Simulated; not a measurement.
# CeSn2Ru2, a composed functional: a self-consistent calculation at fixed positions

Program: an electronic-structure code (development build), plane waves with its own PAW datasets. The cell is a known structure type with other elements put in, at an estimated volume. It was generated, and needn't be a real material.

## Input

Lengths are in Å, energies in eV and positions fractional. Keys for the starting density, mixing and convergence are left out.

```yaml
crystal:
  lattice:
    - [0.0, 4.531611, 0.0]
    - [4.531611, 0.0, 0.0]
    - [2.265806, 2.265806, -5.179276]
  atoms:
    - { symbol: Ce, position: [0.0, 0.0, 0.0] }
    - { symbol: Sn, position: [0.371, 0.371, 0.258] }
    - { symbol: Sn, position: [0.629, 0.629, 0.742] }
    - { symbol: Ru, position: [0.75, 0.25, 0.5] }
    - { symbol: Ru, position: [0.25, 0.75, 0.5] }
kpoints:
  mp_grid: { grid: [3, 3, 2], shift: [0, 0, 0] }
magnetization:
  spin_polarized: false
scf:
  occupations: { method: fermi_dirac, width: 0.0152 }
hamiltonian:
  pseudopotentials: { kind: paw }
  xc: { preset: r2scan0, exx: 0.217 }
basis:
  ecutwfc: 500
```

## Result

The hybrid ran on the mesh above. Its free energy and density were then corrected to a 4×4×4 mesh, by adding the change that an r2SCAN run showed between the two meshes.

- Free energy: -30445.6139 eV per cell, -6089.1228 eV per atom (its zero depends on the PAW datasets)
- Valence electrons: 72
- Spin: not polarised

Electrons near each atom are the smooth valence density's integral over a sphere (radii in Å: Ce 1.40, Sn 1.40, Ru 1.40). The spheres may overlap, only waves up to 11 Å⁻¹ are summed, and the values aren't ionic charges.

| Atom | Electrons |
|---|---|
| Ce 1 | 9.09 |
| Sn 2 | 12.66 |
| Sn 3 | 12.66 |
| Ru 4 | 15.24 |
| Ru 5 | 15.24 |

Long-wave Fourier components of the smooth valence density, as its integral over the cell times exp(-iG·r), in electrons:

| h k l | d, Å | Re | Im |
|---|---|---|---|
| 0 0 1 | 5.179 | -19.8 | 0.00 |
| 0 1 0 | 4.152 | -7.27 | 0.00 |
| 0 1 1 | 4.152 | -7.28 | 0.00 |
| 1 0 0 | 4.152 | -7.27 | 0.00 |
| 1 0 1 | 4.152 | -7.27 | 0.00 |
| 1 1 1 | 3.204 | 1.60 | 0.00 |
| 1 -1 0 | 3.204 | 1.58 | 0.00 |
| 0 1 2 | 2.747 | 15.1 | 0.00 |
| 0 1 -1 | 2.747 | 15.1 | 0.00 |
| 1 0 2 | 2.747 | 15.1 | 0.00 |
| 1 0 -1 | 2.747 | 15.1 | 0.00 |
| 1 1 2 | 2.725 | 20.5 | 0.00 |
| 1 -1 1 | 2.725 | 20.5 | 0.00 |
| 1 -1 -1 | 2.725 | 20.5 | 0.00 |

This state isn't known to be the ground state.
